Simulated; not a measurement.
# Ga2Ni2La2, r2SCAN: a self-consistent calculation at fixed positions

Program: an electronic-structure code (development build), plane waves with its own PAW datasets. The cell is a known structure type with other elements put in, then strained and with its atoms displaced. It was generated, and needn't be a real material.

## Input

Lengths are in Å, energies in eV and positions fractional. Keys for the starting density, mixing and convergence are left out.

```yaml
crystal:
  lattice:
    - [8.0e-06, 4.059405, 0.001082]
    - [4.035803, 8.0e-06, -0.017378]
    - [2.04893, 2.027775, -7.142825]
  atoms:
    - { symbol: Ga, position: [0.981925, 0.97141, 0.00257] }
    - { symbol: Ga, position: [0.713804, 0.233015, 0.510619] }
    - { symbol: Ni, position: [0.185557, 0.188659, 0.664955] }
    - { symbol: Ni, position: [0.926861, 0.436661, 0.173322] }
    - { symbol: La, position: [0.591139, 0.573359, 0.819492] }
    - { symbol: La, position: [0.341006, 0.82672, 0.326012] }
kpoints:
  mp_grid: { grid: [5, 5, 3], shift: [0.0, 0.0, 0.5] }
magnetization:
  spin_polarized: false
scf:
  occupations: { method: fermi_dirac }
  lower_state_search: "off"
hamiltonian:
  pseudopotentials: { kind: paw }
  xc: r2scan
basis:
  ecutwfc: 500
```

## Result

- Free energy: -31802.9574 eV per cell, -5300.4929 eV per atom (its zero depends on the PAW datasets)
- Energy extrapolated to zero smearing: -31802.8792 eV per cell
- Valence electrons: 84
- k-points at the start of the run: 38
- Spin: not polarised

Electrons near each atom are the smooth valence density's integral over a sphere (radii in Å: Ga 1.40, Ni 1.38, La 1.40). The spheres may overlap, only waves up to 11 Å⁻¹ are summed, and the values aren't ionic charges.

| Atom | Electrons |
|---|---|
| Ga 1 | 12.44 |
| Ga 2 | 12.54 |
| Ni 3 | 17.92 |
| Ni 4 | 17.83 |
| La 5 | 8.32 |
| La 6 | 8.30 |

Long-wave Fourier components of the smooth valence density, as its integral over the cell times exp(-iG·r), in electrons:

| h k l | d, Å | Re | Im |
|---|---|---|---|
| 0 0 1 | 7.135 | -1.09 | 0.34 |
| 1 0 0 | 3.905 | 19.5 | 2.35 |
| 1 0 1 | 3.904 | 25.5 | -4.01 |
| 0 1 1 | 3.892 | 6.16 | 25.5 |
| 0 1 0 | 3.875 | 0.52 | -20.7 |
| 0 0 2 | 3.567 | -1.99 | -18.4 |
| 0 1 2 | 3.091 | -5.16 | 2.62 |
| 1 0 -1 | 3.088 | 3.22 | 11.8 |
| 1 0 2 | 3.087 | -2.75 | -6.37 |
| 0 1 -1 | 3.064 | -11.5 | 3.37 |
| 1 1 1 | 2.862 | -0.09 | 0.10 |
| 1 -1 0 | 2.862 | 0.05 | -2.30 |
| 1 -1 -1 | 2.662 | 7.50 | -27.6 |
| 1 1 2 | 2.662 | 12.1 | 34.4 |

This state isn't known to be the ground state.
